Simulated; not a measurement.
# La4Se8Cu4, r2SCAN: a self-consistent calculation at fixed positions

Program: an electronic-structure code (development build), plane waves with its own PAW datasets. The cell is a known structure type with other elements put in, at an estimated volume. It was generated, and needn't be a real material.

## Input

Lengths are in Å, energies in eV and positions fractional. Keys for the starting density, mixing and convergence are left out.

```yaml
crystal:
  lattice:
    - [6.968925, 0.0, 0.0]
    - [0.0, 7.697343, 0.0]
    - [-1.107567, 0.0, 7.207677]
  atoms:
    - { symbol: La, position: [0.80688, 0.05472, 0.19758] }
    - { symbol: La, position: [0.19312, 0.55472, 0.30242] }
    - { symbol: La, position: [0.19312, 0.94528, 0.80242] }
    - { symbol: La, position: [0.80688, 0.44528, 0.69758] }
    - { symbol: Se, position: [0.4147, 0.6184, 0.7194] }
    - { symbol: Se, position: [0.5853, 0.1184, 0.7806] }
    - { symbol: Se, position: [0.5853, 0.3816, 0.2806] }
    - { symbol: Se, position: [0.4147, 0.8816, 0.2194] }
    - { symbol: Cu, position: [0.4112, 0.15223, 0.4342] }
    - { symbol: Cu, position: [0.5888, 0.65223, 0.0658] }
    - { symbol: Cu, position: [0.5888, 0.84777, 0.5658] }
    - { symbol: Cu, position: [0.4112, 0.34777, 0.9342] }
    - { symbol: Se, position: [0.0873, 0.2281, 0.5015] }
    - { symbol: Se, position: [0.9127, 0.7281, 0.9985] }
    - { symbol: Se, position: [0.9127, 0.7719, 0.4985] }
    - { symbol: Se, position: [0.0873, 0.2719, 0.0015] }
kpoints:
  mp_grid: { grid: [3, 3, 3], shift: [0.0, 0.0, 0.0] }
magnetization:
  spin_polarized: false
scf:
  occupations: { method: fermi_dirac, width: 0.0535 }
  lower_state_search: "off"
hamiltonian:
  pseudopotentials: { kind: paw }
  xc: r2scan
basis:
  ecutwfc: 500
```

## Result

- Free energy: -95433.1691 eV per cell, -5964.5731 eV per atom (its zero depends on the PAW datasets)
- Energy extrapolated to zero smearing: -95433.1691 eV per cell
- Valence electrons: 248
- k-points at the start of the run: 10
- Spin: not polarised

Electrons near each atom are the smooth valence density's integral over a sphere (radii in Å: La 1.40, Se 1.40, Cu 1.40). The spheres may overlap, only waves up to 11 Å⁻¹ are summed, and the values aren't ionic charges.

| Atom | Electrons |
|---|---|
| La 1 | 8.13 |
| La 2 | 8.13 |
| La 3 | 8.13 |
| La 4 | 8.13 |
| Se 5 | 15.16 |
| Se 6 | 15.16 |
| Se 7 | 15.16 |
| Se 8 | 15.16 |
| Cu 9 | 18.43 |
| Cu 10 | 18.43 |
| Cu 11 | 18.43 |
| Cu 12 | 18.43 |
| Se 13 | 15.20 |
| Se 14 | 15.20 |
| Se 15 | 15.20 |
| Se 16 | 15.20 |

Long-wave Fourier components of the smooth valence density, as its integral over the cell times exp(-iG·r), in electrons:

| h k l | d, Å | Re | Im |
|---|---|---|---|
| 1 0 0 | 6.888 | -49.0 | 0.00 |
| 0 1 1 | 5.261 | -27.1 | 0.00 |
| 0 1 -1 | 5.261 | -27.1 | 0.00 |
| 1 1 0 | 5.133 | -30.1 | 0.00 |
| 1 -1 0 | 5.133 | 30.1 | 0.00 |
| 1 1 -1 | 4.424 | 25.9 | 0.00 |
| 1 -1 -1 | 4.424 | 25.9 | 0.00 |
| 1 1 1 | 3.974 | 11.9 | 0.00 |
| 1 -1 1 | 3.974 | 11.9 | 0.00 |
| 0 2 0 | 3.849 | -48.5 | 0.00 |
| 0 0 2 | 3.604 | 29.6 | 0.00 |
| 2 0 0 | 3.444 | 56.8 | 0.00 |
| 1 0 -2 | 3.413 | 12.1 | 0.00 |
| 0 2 1 | 3.395 | 11.5 | 0.00 |

This state isn't known to be the ground state.
